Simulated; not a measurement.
# Ge2Bi2Yb, PBE: a self-consistent calculation at fixed positions

Program: an electronic-structure code (development build), plane waves with its own PAW datasets. The cell is a known structure type with other elements put in, then strained and with its atoms displaced. It was generated, and needn't be a real material.

## Input

Lengths are in Å, energies in eV and positions fractional. Keys for the starting density, mixing and convergence are left out.

```yaml
crystal:
  lattice:
    - [0.005286, 4.760785, -0.00948]
    - [4.705503, 0.005286, -0.056136]
    - [2.428626, 2.395402, -6.103469]
  atoms:
    - { symbol: Ge, position: [0.366997, 0.377931, 0.248661] }
    - { symbol: Ge, position: [0.628731, 0.622914, 0.76706] }
    - { symbol: Bi, position: [0.742557, 0.249346, 0.505334] }
    - { symbol: Bi, position: [0.279605, 0.743258, 0.484358] }
    - { symbol: Yb, position: [0.98691, 0.994072, 0.006743] }
kpoints:
  mp_grid: { grid: [4, 4, 3], shift: [0.5, 0.0, 0.5] }
magnetization:
  spin_polarized: false
scf:
  occupations: { method: fermi_dirac }
  lower_state_search: "off"
hamiltonian:
  pseudopotentials: { kind: paw }
  xc: pbe
basis:
  ecutwfc: 420
```

## Result

- Free energy: -47177.0762 eV per cell, -9435.4152 eV per atom (its zero depends on the PAW datasets)
- Energy extrapolated to zero smearing: -47177.0124 eV per cell
- Valence electrons: 82
- k-points at the start of the run: 24
- Spin: not polarised

Electrons near each atom are the smooth valence density's integral over a sphere (radii in Å: Ge 1.40, Bi 1.40, Yb 1.40). The spheres may overlap, only waves up to 11 Å⁻¹ are summed, and the values aren't ionic charges.

| Atom | Electrons |
|---|---|
| Ge 1 | 12.91 |
| Ge 2 | 12.81 |
| Bi 3 | 12.90 |
| Bi 4 | 12.92 |
| Yb 5 | 21.94 |

Long-wave Fourier components of the smooth valence density, as its integral over the cell times exp(-iG·r), in electrons:

| h k l | d, Å | Re | Im |
|---|---|---|---|
| 0 0 1 | 6.069 | -2.21 | -1.79 |
| 1 0 1 | 4.438 | 2.85 | 1.39 |
| 1 0 0 | 4.426 | 1.27 | 1.58 |
| 0 1 1 | 4.422 | 4.41 | 0.88 |
| 0 1 0 | 4.351 | 2.52 | 0.76 |
| 1 1 1 | 3.350 | 20.2 | 0.81 |
| 1 -1 0 | 3.343 | 20.5 | 2.73 |
| 0 1 2 | 3.105 | 26.7 | -2.27 |
| 1 0 2 | 3.089 | 28.6 | -1.04 |
| 1 0 -1 | 3.077 | 33.0 | 2.62 |
| 0 0 2 | 3.035 | 13.0 | 1.53 |
| 0 1 -1 | 3.032 | 28.4 | 1.92 |
| 1 1 2 | 2.958 | 34.4 | 0.61 |
| 1 -1 -1 | 2.946 | 31.3 | -0.44 |

This state isn't known to be the ground state.
